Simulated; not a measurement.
# SrFeO2, r2SCAN +U: a self-consistent calculation at fixed positions

Program: an electronic-structure code (development build), plane waves with its own PAW datasets. The cell is a known structure type with other elements put in, then strained and with its atoms displaced. It was generated, and needn't be a real material.

## Input

Lengths are in Å, energies in eV and positions fractional. Keys for the starting density, mixing and convergence are left out.

```yaml
crystal:
  lattice:
    - [4.081833, -0.001241, -0.012381]
    - [-0.001241, 4.0498, 0.002712]
    - [-0.010674, 0.002338, 3.500845]
  atoms:
    - { symbol: Sr, position: [0.492796, 0.478596, 0.485158] }
    - { symbol: Fe, position: [0.984753, 0.014561, 0.037559] }
    - { symbol: O, position: [0.495851, 0.997009, 0.984733] }
    - { symbol: O, position: [0.014616, 0.521614, 0.965572] }
kpoints:
  mp_grid: { grid: [5, 5, 5], shift: [0.0, 0.5, 0.5] }
magnetization:
  spin_polarized: true
scf:
  occupations: { method: fermi_dirac, width: 0.0235 }
hamiltonian:
  pseudopotentials: { kind: paw }
  xc: r2scan
  hubbard:
    projectors: all-electron-ortho-atomic
    sites: [{ species: Fe, l: d, u_eff: 2.52 }]
basis:
  ecutwfc: 500
```

## Result

- Free energy: -9180.7407 eV per cell, -2295.1852 eV per atom (its zero depends on the PAW datasets)
- Energy extrapolated to zero smearing: -9180.7407 eV per cell
- Valence electrons: 38
- k-points at the start of the run: 63
- Spin: collinear
- Total spin moment of the cell: about 4.0 μB

Electrons near each atom are the smooth valence density's integral over a sphere (radii in Å: Sr 1.40, Fe 1.40, O 0.95). The spheres may overlap, only waves up to 11 Å⁻¹ are summed, and the values aren't ionic charges. The spin moments are the program's own, from other spheres that don't overlap.

| Atom | Electrons | Spin moment, μB |
|---|---|---|
| Sr 1 | 8.08 | 0.00 |
| Fe 2 | 15.45 | 3.41 |
| O 3 | 5.70 | 0.13 |
| O 4 | 5.70 | 0.13 |

Eigenvalues of the Hubbard occupation matrices (spin up; spin down):

- Fe 2 3d: 0.96 0.99 1.00 1.00 1.00; 0.05 0.05 0.08 0.19 0.88

Long-wave Fourier components of the smooth valence density, as the integral over the cell of the density times exp(-iG·r), in electrons:

| h k l | d, Å | Re | Im |
|---|---|---|---|
| 1 0 0 | 4.082 | 6.55 | 0.34 |
| 0 1 0 | 4.050 | 6.68 | -1.20 |
| 0 0 1 | 3.501 | 16.2 | -1.78 |
| 1 -1 0 | 2.876 | 6.37 | 1.44 |
| 1 1 0 | 2.874 | 6.62 | 1.66 |
| 1 0 -1 | 2.665 | 13.7 | 2.24 |
| 0 1 1 | 2.650 | 13.7 | -2.34 |
| 1 0 1 | 2.649 | 14.2 | -0.90 |
| 0 1 -1 | 2.647 | 14.5 | 2.77 |
| 1 -1 -1 | 2.228 | -1.39 | 5.25 |
| 1 1 -1 | 2.225 | -0.59 | 3.62 |
| 1 1 1 | 2.218 | -0.76 | -3.35 |
| 1 -1 1 | 2.216 | -0.52 | -1.70 |
| 2 0 0 | 2.041 | 17.2 | 1.48 |

This state isn't known to be the ground state.
